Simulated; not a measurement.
# As2Mn2Zn, PBE: a self-consistent calculation at fixed positions

Program: an electronic-structure code (development build), plane waves with its own PAW datasets. The cell is a known structure type with other elements put in, then strained and with its atoms displaced. It was generated, and needn't be a real material.

## Input

Lengths are in Å, energies in eV and positions fractional. Keys for the starting density, mixing and convergence are left out.

```yaml
crystal:
  lattice:
    - [2.041478, 3.551236, 0.006101]
    - [-2.074201, 3.570129, -0.008515]
    - [0.024086, -0.002297, 6.763894]
  atoms:
    - { symbol: As, position: [0.306493, 0.344084, 0.241558] }
    - { symbol: As, position: [0.708265, 0.612949, 0.70108] }
    - { symbol: Mn, position: [0.37353, 0.315347, 0.588914] }
    - { symbol: Mn, position: [0.661966, 0.621214, 0.390259] }
    - { symbol: Zn, position: [0.989198, 0.001307, 0.971124] }
kpoints:
  mp_grid: { grid: [5, 5, 3], shift: [0.5, 0.5, 0.5] }
magnetization:
  spin_polarized: false
scf:
  occupations: { method: fermi_dirac }
  lower_state_search: "off"
hamiltonian:
  pseudopotentials: { kind: paw }
  xc: pbe
basis:
  ecutwfc: 420
```

## Result

- Free energy: -20826.7064 eV per cell, -4165.3413 eV per atom (its zero depends on the PAW datasets)
- Energy extrapolated to zero smearing: -20826.5799 eV per cell
- Valence electrons: 72
- k-points at the start of the run: 38
- Spin: not polarised

Electrons near each atom are the smooth valence density's integral over a sphere (radii in Å: As 1.40, Mn 1.40, Zn 1.40). The spheres may overlap, only waves up to 11 Å⁻¹ are summed, and the values aren't ionic charges.

| Atom | Electrons |
|---|---|
| As 1 | 14.13 |
| As 2 | 14.44 |
| Mn 3 | 14.59 |
| Mn 4 | 14.74 |
| Zn 5 | 10.83 |

Long-wave Fourier components of the smooth valence density, as its integral over the cell times exp(-iG·r), in electrons:

| h k l | d, Å | Re | Im |
|---|---|---|---|
| 0 0 1 | 6.764 | -15.0 | -0.11 |
| 0 1 0 | 3.578 | -18.4 | -4.66 |
| 1 1 0 | 3.561 | -8.79 | -1.05 |
| 1 0 0 | 3.549 | -11.6 | 2.51 |
| 0 0 2 | 3.382 | -4.07 | -3.27 |
| 0 1 -1 | 3.171 | 25.4 | -2.43 |
| 0 1 1 | 3.154 | 15.0 | 2.51 |
| 1 1 -1 | 3.151 | 9.23 | 0.85 |
| 1 0 1 | 3.150 | 10.2 | -1.36 |
| 1 1 1 | 3.150 | 19.9 | 6.06 |
| 1 0 -1 | 3.135 | 29.2 | -5.70 |
| 0 1 -2 | 2.466 | 25.2 | -3.73 |
| 1 0 2 | 2.455 | -1.46 | 5.68 |
| 1 1 -2 | 2.453 | 0.99 | -4.78 |

This state isn't known to be the ground state.
